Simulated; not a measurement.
# K4O5Cs2Ni2, r2SCAN: a self-consistent calculation at fixed positions

Program: an electronic-structure code (development build), plane waves with its own PAW datasets. The cell is a known structure type with other elements put in, then strained and with its atoms displaced. It was generated, and needn't be a real material.

## Input

Lengths are in Å, energies in eV and positions fractional. Keys for the starting density, mixing and convergence are left out.

```yaml
crystal:
  lattice:
    - [3.575071, 5.756107, -0.00849]
    - [3.582663, -5.760824, 0.003381]
    - [0.222495, 0.007149, -7.066923]
  atoms:
    - { symbol: K, position: [0.758508, 0.192668, 0.005322] }
    - { symbol: K, position: [0.21836, 0.798646, 0.996231] }
    - { symbol: O, position: [0.528094, 0.835313, 0.798013] }
    - { symbol: O, position: [0.13393, 0.420895, 0.20696] }
    - { symbol: O, position: [0.442325, 0.153997, 0.232821] }
    - { symbol: O, position: [0.871254, 0.554834, 0.779888] }
    - { symbol: Cs, position: [0.289788, 0.294797, 0.788468] }
    - { symbol: Cs, position: [0.646705, 0.67901, 0.205318] }
    - { symbol: Ni, position: [0.19855, 0.174672, 0.309567] }
    - { symbol: Ni, position: [0.784036, 0.76309, 0.672062] }
    - { symbol: O, position: [0.989982, 0.018663, 0.501843] }
    - { symbol: K, position: [0.244626, 0.706277, 0.509336] }
    - { symbol: K, position: [0.768845, 0.244091, 0.466511] }
kpoints:
  mp_grid: { grid: [3, 3, 3], shift: [0.5, 0.5, 0.0] }
magnetization:
  spin_polarized: false
scf:
  occupations: { method: fermi_dirac }
  lower_state_search: "off"
hamiltonian:
  pseudopotentials: { kind: paw }
  xc: r2scan
basis:
  ecutwfc: 500
```

## Result

- Free energy: -32075.7800 eV per cell, -2467.3677 eV per atom (its zero depends on the PAW datasets)
- Energy extrapolated to zero smearing: -32075.6587 eV per cell
- Valence electrons: 120
- k-points at the start of the run: 14
- Spin: not polarised

Electrons near each atom are the smooth valence density's integral over a sphere (radii in Å: K 1.40, O 0.95, Cs 1.40, Ni 1.38). The spheres may overlap, only waves up to 11 Å⁻¹ are summed, and the values aren't ionic charges.

| Atom | Electrons |
|---|---|
| K 1 | 7.90 |
| K 2 | 7.91 |
| O 3 | 5.52 |
| O 4 | 5.52 |
| O 5 | 5.61 |
| O 6 | 5.54 |
| Cs 7 | 6.69 |
| Cs 8 | 6.69 |
| Ni 9 | 18.02 |
| Ni 10 | 17.47 |
| O 11 | 5.58 |
| K 12 | 7.86 |
| K 13 | 7.88 |

Long-wave Fourier components of the smooth valence density, as its integral over the cell times exp(-iG·r), in electrons:

| h k l | d, Å | Re | Im |
|---|---|---|---|
| 0 0 1 | 7.067 | -11.0 | -1.97 |
| 0 1 0 | 6.081 | 8.73 | 0.00 |
| 1 0 0 | 6.073 | 8.64 | -1.33 |
| 1 -1 0 | 5.758 | 16.1 | 0.42 |
| 1 0 1 | 4.672 | -36.9 | -2.09 |
| 0 1 1 | 4.670 | -37.7 | -6.38 |
| 0 1 -1 | 4.551 | 28.1 | 5.01 |
| 1 0 -1 | 4.543 | 17.1 | -2.34 |
| 1 -1 1 | 4.469 | -15.5 | -1.43 |
| 1 -1 -1 | 4.460 | -16.8 | 0.52 |
| 1 1 0 | 3.577 | -18.5 | -7.07 |
| 0 0 2 | 3.533 | -16.1 | 0.02 |
| 1 -2 0 | 3.385 | 9.41 | -1.85 |
| 2 -1 0 | 3.381 | 6.95 | -1.75 |

This state isn't known to be the ground state.
